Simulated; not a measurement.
# Nb5Pd4P4, a composed functional: a self-consistent calculation at fixed positions

Program: an electronic-structure code (development build), plane waves with its own PAW datasets. The cell is disordered. It was generated, and needn't be a real material.

## Input

Lengths are in Å, energies in eV and positions fractional. Keys for the starting density, mixing and convergence are left out.

```yaml
crystal:
  lattice:
    - [5.981721, -0.5701, 0.957642]
    - [0.56304, 6.549096, 1.192946]
    - [0.346725, 0.780784, 5.139361]
  atoms:
    - { symbol: Nb, position: [0.648048, 0.204398, 0.596604] }
    - { symbol: Nb, position: [0.19914, 0.726631, 0.058074] }
    - { symbol: Nb, position: [0.055841, 0.978631, 0.384144] }
    - { symbol: Nb, position: [0.798853, 0.23472, 0.045668] }
    - { symbol: Nb, position: [0.63897, 0.775919, 0.650713] }
    - { symbol: Pd, position: [0.395562, 0.550234, 0.474826] }
    - { symbol: Pd, position: [0.784122, 0.569224, 0.205979] }
    - { symbol: Pd, position: [0.015838, 0.590852, 0.728212] }
    - { symbol: Pd, position: [0.261273, 0.246439, 0.904322] }
    - { symbol: P, position: [0.451795, 0.048451, 0.342892] }
    - { symbol: P, position: [0.555337, 0.885113, 0.060592] }
    - { symbol: P, position: [0.487929, 0.46878, 0.057025] }
    - { symbol: P, position: [0.047253, 0.328605, 0.436003] }
kpoints:
  mp_grid: { grid: [3, 3, 4], shift: [0.0, 0.0, 0.0] }
magnetization:
  spin_polarized: false
scf:
  occupations: { method: fermi_dirac }
  lower_state_search: "off"
hamiltonian:
  pseudopotentials: { kind: paw }
  xc: { exchange: r2scan, correlation: pbe }
basis:
  ecutwfc: 500
```

## Result

- Free energy: -53791.3869 eV per cell, -4137.7990 eV per atom (its zero depends on the PAW datasets)
- Energy extrapolated to zero smearing: -53791.2429 eV per cell
- Valence electrons: 157
- k-points at the start of the run: 19
- Spin: not polarised

Electrons near each atom are the smooth valence density's integral over a sphere (radii in Å: Nb 1.40, Pd 1.40, P 1.39). The spheres may overlap, only waves up to 11 Å⁻¹ are summed, and the values aren't ionic charges.

| Atom | Electrons |
|---|---|
| Nb 1 | 11.78 |
| Nb 2 | 11.56 |
| Nb 3 | 11.68 |
| Nb 4 | 11.74 |
| Nb 5 | 11.74 |
| Pd 6 | 17.93 |
| Pd 7 | 17.96 |
| Pd 8 | 17.79 |
| Pd 9 | 17.64 |
| P 10 | 5.44 |
| P 11 | 5.33 |
| P 12 | 5.39 |
| P 13 | 4.90 |

Long-wave Fourier components of the smooth valence density, as its integral over the cell times exp(-iG·r), in electrons:

| h k l | d, Å | Re | Im |
|---|---|---|---|
| 0 1 0 | 6.301 | -26.9 | 3.25 |
| 1 0 0 | 5.945 | 1.47 | 0.41 |
| 0 0 1 | 4.808 | -1.67 | 0.82 |
| 0 1 1 | 4.636 | 5.18 | -12.9 |
| 1 -1 0 | 4.443 | -0.96 | -4.86 |
| 1 1 0 | 4.214 | -1.94 | 3.45 |
| 1 0 1 | 4.200 | 17.6 | -4.44 |
| 1 1 1 | 3.990 | -33.0 | -30.2 |
| 1 0 -1 | 3.402 | 1.19 | -4.58 |
| 1 -1 -1 | 3.393 | 1.11 | -4.23 |
| 0 1 -1 | 3.327 | -3.21 | -8.63 |
| 0 2 1 | 3.159 | -23.2 | -17.3 |
| 0 2 0 | 3.150 | -6.60 | -28.0 |
| 1 -1 1 | 3.147 | -15.4 | -16.3 |

This state isn't known to be the ground state.
